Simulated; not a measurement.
# As2ReZn2, PBE: a self-consistent calculation at fixed positions

Program: an electronic-structure code (development build), plane waves with its own PAW datasets. The cell is a known structure type with other elements put in, at an estimated volume. It was generated, and needn't be a real material.

## Input

Lengths are in Å, energies in eV and positions fractional. Keys for the starting density, mixing and convergence are left out.

```yaml
crystal:
  lattice:
    - [3.957611, 0.0, 0.0]
    - [-1.978806, 3.427394, 0.0]
    - [0.0, 0.0, 6.665751]
  atoms:
    - { symbol: As, position: [0.3333, 0.6667, 0.2583] }
    - { symbol: As, position: [0.6667, 0.3333, 0.7417] }
    - { symbol: Re, position: [0.0, 0.0, 0.0] }
    - { symbol: Zn, position: [0.3333, 0.6667, 0.6303] }
    - { symbol: Zn, position: [0.6667, 0.3333, 0.3697] }
kpoints:
  mp_grid: { grid: [5, 5, 3], shift: [0.0, 0.0, 0.5] }
magnetization:
  spin_polarized: false
scf:
  occupations: { method: fermi_dirac }
  lower_state_search: "off"
hamiltonian:
  pseudopotentials: { kind: paw }
  xc: pbe
basis:
  ecutwfc: 420
```

## Result

- Free energy: -27214.5124 eV per cell, -5442.9025 eV per atom (its zero depends on the PAW datasets)
- Energy extrapolated to zero smearing: -27214.3974 eV per cell
- Valence electrons: 69
- k-points at the start of the run: 24
- Spin: not polarised

Electrons near each atom are the smooth valence density's integral over a sphere (radii in Å: As 1.40, Re 1.40, Zn 1.40). The spheres may overlap, only waves up to 11 Å⁻¹ are summed, and the values aren't ionic charges.

| Atom | Electrons |
|---|---|
| As 1 | 14.31 |
| As 2 | 14.31 |
| Re 3 | 13.18 |
| Zn 4 | 11.54 |
| Zn 5 | 11.54 |

Long-wave Fourier components of the smooth valence density, as its integral over the cell times exp(-iG·r), in electrons:

| h k l | d, Å | Re | Im |
|---|---|---|---|
| 0 0 1 | 6.666 | -3.28 | 0.00 |
| 0 1 0 | 3.427 | -10.6 | 0.00 |
| 1 0 0 | 3.427 | -10.6 | 0.00 |
| 1 -1 0 | 3.427 | -10.6 | 0.00 |
| 0 0 2 | 3.333 | -13.4 | 0.00 |
| 0 1 1 | 3.048 | 21.5 | 0.00 |
| 0 1 -1 | 3.048 | 7.83 | 0.00 |
| 1 0 1 | 3.048 | 7.83 | 0.00 |
| 1 0 -1 | 3.048 | 21.5 | 0.00 |
| 1 -1 1 | 3.048 | 21.5 | 0.00 |
| 1 -1 -1 | 3.048 | 7.84 | 0.00 |
| 0 1 2 | 2.389 | 26.0 | 0.00 |
| 0 1 -2 | 2.389 | 3.97 | 0.00 |
| 1 0 2 | 2.389 | 3.97 | 0.00 |

This state isn't known to be the ground state.
